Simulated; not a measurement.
# Si2C2, PBE: a self-consistent calculation at fixed positions

Program: an electronic-structure code (development build), plane waves with its own PAW datasets. The cell is strained, with displaced atoms. It was generated, and needn't be a real material.

## Input

Lengths are in Å, energies in eV and positions fractional. Keys for the starting density, mixing and convergence are left out.

```yaml
crystal:
  lattice:
    - [1.507156, 2.731038, -0.030688]
    - [-1.500381, 2.727127, -0.02672]
    - [-0.006512, -0.054394, 5.221002]
  atoms:
    - { symbol: Si, position: [0.329669, 0.373426, 0.024828] }
    - { symbol: Si, position: [0.647129, 0.714617, 0.498445] }
    - { symbol: C, position: [0.383242, 0.250519, 0.374561] }
    - { symbol: C, position: [0.682709, 0.678745, 0.912528] }
kpoints:
  mp_grid: { grid: [7, 7, 4], shift: [0.0, 0.5, 0.0] }
magnetization:
  spin_polarized: false
scf:
  occupations: { method: fermi_dirac }
  lower_state_search: "off"
hamiltonian:
  pseudopotentials: { kind: paw }
  xc: pbe
basis:
  ecutwfc: 420
```

## Result

- Free energy: -1772.1266 eV per cell, -443.0317 eV per atom (its zero depends on the PAW datasets)
- Energy extrapolated to zero smearing: -1772.1266 eV per cell
- Valence electrons: 16
- k-points at the start of the run: 99
- Spin: not polarised

Electrons near each atom are the smooth valence density's integral over a sphere (radii in Å: Si 1.40, C 1.06). The spheres may overlap, only waves up to 11 Å⁻¹ are summed, and the values aren't ionic charges.

| Atom | Electrons |
|---|---|
| Si 1 | 4.64 |
| Si 2 | 4.44 |
| C 3 | 4.37 |
| C 4 | 4.14 |

Long-wave Fourier components of the smooth valence density, as its integral over the cell times exp(-iG·r), in electrons:

| h k l | d, Å | Re | Im |
|---|---|---|---|
| 0 0 1 | 5.220 | 0.50 | -1.06 |
| 1 1 0 | 2.729 | -3.79 | 0.15 |
| 1 0 0 | 2.637 | -3.28 | 0.45 |
| 0 1 0 | 2.631 | -1.51 | -0.17 |
| 0 0 2 | 2.610 | 2.26 | 3.95 |
| 1 1 -1 | 2.439 | -1.83 | -1.83 |
| 1 1 1 | 2.398 | 1.84 | -1.15 |
| 1 0 -1 | 2.365 | 2.20 | 0.96 |
| 0 1 -1 | 2.357 | 1.30 | 2.46 |
| 0 1 1 | 2.342 | -3.06 | 1.65 |
| 1 0 1 | 2.342 | -1.35 | 2.26 |
| 1 1 -2 | 1.906 | -0.32 | 1.03 |
| 1 1 2 | 1.867 | -0.46 | -1.71 |
| 1 0 -2 | 1.867 | -0.09 | 1.63 |

This state isn't known to be the ground state.
